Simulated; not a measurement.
# Ho2Pt4, PBE: a self-consistent calculation at fixed positions

Program: an electronic-structure code (development build), plane waves with its own PAW datasets. The cell is a known structure type with other elements put in, then strained and with its atoms displaced. It was generated, and needn't be a real material.

## Input

Lengths are in Å, energies in eV and positions fractional. Keys for the starting density, mixing and convergence are left out.

```yaml
crystal:
  lattice:
    - [-0.004827, 3.90414, 3.839502]
    - [3.812417, 0.10513, 3.729545]
    - [3.839694, 3.82146, 0.077853]
  atoms:
    - { symbol: Ho, position: [0.004803, 0.018216, 0.978362] }
    - { symbol: Ho, position: [0.240935, 0.300182, 0.187965] }
    - { symbol: Pt, position: [0.594387, 0.645384, 0.637806] }
    - { symbol: Pt, position: [0.091315, 0.670848, 0.58606] }
    - { symbol: Pt, position: [0.640664, 0.59776, 0.134206] }
    - { symbol: Pt, position: [0.651402, 0.162326, 0.560615] }
kpoints:
  mp_grid: { grid: [4, 4, 4], shift: [0.0, 0.5, 0.5] }
magnetization:
  spin_polarized: false
scf:
  occupations: { method: cold, width: 0.2666 }
  lower_state_search: "off"
hamiltonian:
  pseudopotentials: { kind: paw }
  xc: pbe
basis:
  ecutwfc: 420
```

## Result

- Free energy: -72729.6055 eV per cell, -12121.6009 eV per atom (its zero depends on the PAW datasets)
- Energy extrapolated to zero smearing: -72729.4945 eV per cell
- Valence electrons: 114
- k-points at the start of the run: 32
- Spin: not polarised

Electrons near each atom are the smooth valence density's integral over a sphere (radii in Å: Ho 1.40, Pt 1.40). The spheres may overlap, only waves up to 11 Å⁻¹ are summed, and the values aren't ionic charges.

| Atom | Electrons |
|---|---|
| Ho 1 | 19.05 |
| Ho 2 | 19.07 |
| Pt 3 | 17.15 |
| Pt 4 | 17.18 |
| Pt 5 | 17.38 |
| Pt 6 | 17.43 |

Long-wave Fourier components of the smooth valence density, as its integral over the cell times exp(-iG·r), in electrons:

| h k l | d, Å | Re | Im |
|---|---|---|---|
| 1 0 0 | 4.457 | 0.66 | 5.46 |
| 1 1 1 | 4.449 | -3.30 | -5.44 |
| 0 0 1 | 4.328 | -1.99 | -0.46 |
| 0 1 0 | 4.286 | -7.97 | 1.86 |
| 0 1 1 | 3.828 | -6.95 | -0.83 |
| 1 0 1 | 3.807 | 2.26 | -6.17 |
| 1 1 0 | 3.742 | 8.16 | 0.73 |
| 2 1 1 | 2.737 | 25.8 | -5.99 |
| 1 1 2 | 2.708 | 21.7 | 17.1 |
| 1 -1 0 | 2.691 | 24.4 | 0.76 |
| 1 0 -1 | 2.688 | 22.2 | -8.02 |
| 1 2 1 | 2.664 | 24.6 | 0.41 |
| 0 1 -1 | 2.605 | 21.8 | -12.6 |
| 2 1 2 | 2.327 | 29.2 | -17.0 |

This state isn't known to be the ground state.
